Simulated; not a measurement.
# K2Cu2F2S6, PBE: a self-consistent calculation at fixed positions

Program: an electronic-structure code (development build), plane waves with its own PAW datasets. The cell is a known structure type with other elements put in, then strained and with its atoms displaced. It was generated, and needn't be a real material.

## Input

Lengths are in Å, energies in eV and positions fractional. Keys for the starting density, mixing and convergence are left out.

```yaml
crystal:
  lattice:
    - [3.921691, -0.013164, -0.000287]
    - [1.983877, -6.85721, -0.00663]
    - [0.000741, -0.009578, -10.048354]
  atoms:
    - { symbol: K, position: [0.791516, 0.456282, 0.759757] }
    - { symbol: K, position: [0.218117, 0.520089, 0.210013] }
    - { symbol: Cu, position: [0.471209, 0.094894, 0.76433] }
    - { symbol: Cu, position: [0.549372, 0.931606, 0.246398] }
    - { symbol: F, position: [0.973341, 0.014523, 0.993171] }
    - { symbol: F, position: [0.975534, 0.979507, 0.51776] }
    - { symbol: S, position: [0.115107, 0.846468, 0.741218] }
    - { symbol: S, position: [0.943889, 0.146584, 0.239266] }
    - { symbol: S, position: [0.3553, 0.239081, 0.9671] }
    - { symbol: S, position: [0.652349, 0.707834, 0.462796] }
    - { symbol: S, position: [0.632541, 0.789567, 0.053676] }
    - { symbol: S, position: [0.38046, 0.276471, 0.564866] }
kpoints:
  mp_grid: { grid: [5, 3, 2], shift: [0.5, 0.0, 0.0] }
magnetization:
  spin_polarized: false
scf:
  occupations: { method: fermi_dirac }
  lower_state_search: "off"
hamiltonian:
  pseudopotentials: { kind: paw }
  xc: pbe
basis:
  ecutwfc: 420
```

## Result

- Free energy: -23347.2511 eV per cell, -1945.6043 eV per atom (its zero depends on the PAW datasets)
- Energy extrapolated to zero smearing: -23346.9583 eV per cell
- Valence electrons: 106
- k-points at the start of the run: 16
- Spin: not polarised

Electrons near each atom are the smooth valence density's integral over a sphere (radii in Å: K 1.40, Cu 1.40, F 0.96, S 1.32). The spheres may overlap, only waves up to 11 Å⁻¹ are summed, and the values aren't ionic charges.

| Atom | Electrons |
|---|---|
| K 1 | 7.89 |
| K 2 | 7.85 |
| Cu 3 | 18.37 |
| Cu 4 | 18.43 |
| F 5 | 6.50 |
| F 6 | 6.47 |
| S 7 | 4.90 |
| S 8 | 5.00 |
| S 9 | 5.01 |
| S 10 | 4.82 |
| S 11 | 5.06 |
| S 12 | 4.94 |

Long-wave Fourier components of the smooth valence density, as its integral over the cell times exp(-iG·r), in electrons:

| h k l | d, Å | Re | Im |
|---|---|---|---|
| 0 0 1 | 10.048 | 4.88 | 1.46 |
| 0 1 0 | 6.851 | 34.6 | -3.63 |
| 0 1 1 | 5.665 | 20.4 | -3.93 |
| 0 1 -1 | 5.655 | -14.7 | -1.92 |
| 0 0 2 | 5.024 | -28.2 | -4.46 |
| 0 1 2 | 4.055 | -6.96 | 5.61 |
| 0 1 -2 | 4.048 | -11.3 | 1.22 |
| 1 1 0 | 3.777 | -22.7 | 6.04 |
| 1 0 0 | 3.764 | -19.2 | 2.96 |
| 1 1 1 | 3.536 | -5.25 | 3.73 |
| 1 1 -1 | 3.535 | -1.20 | -2.59 |
| 1 0 -1 | 3.525 | -3.72 | -1.65 |
| 1 0 1 | 3.524 | 1.14 | -1.76 |
| 0 2 0 | 3.425 | 23.6 | -0.27 |

This state isn't known to be the ground state.
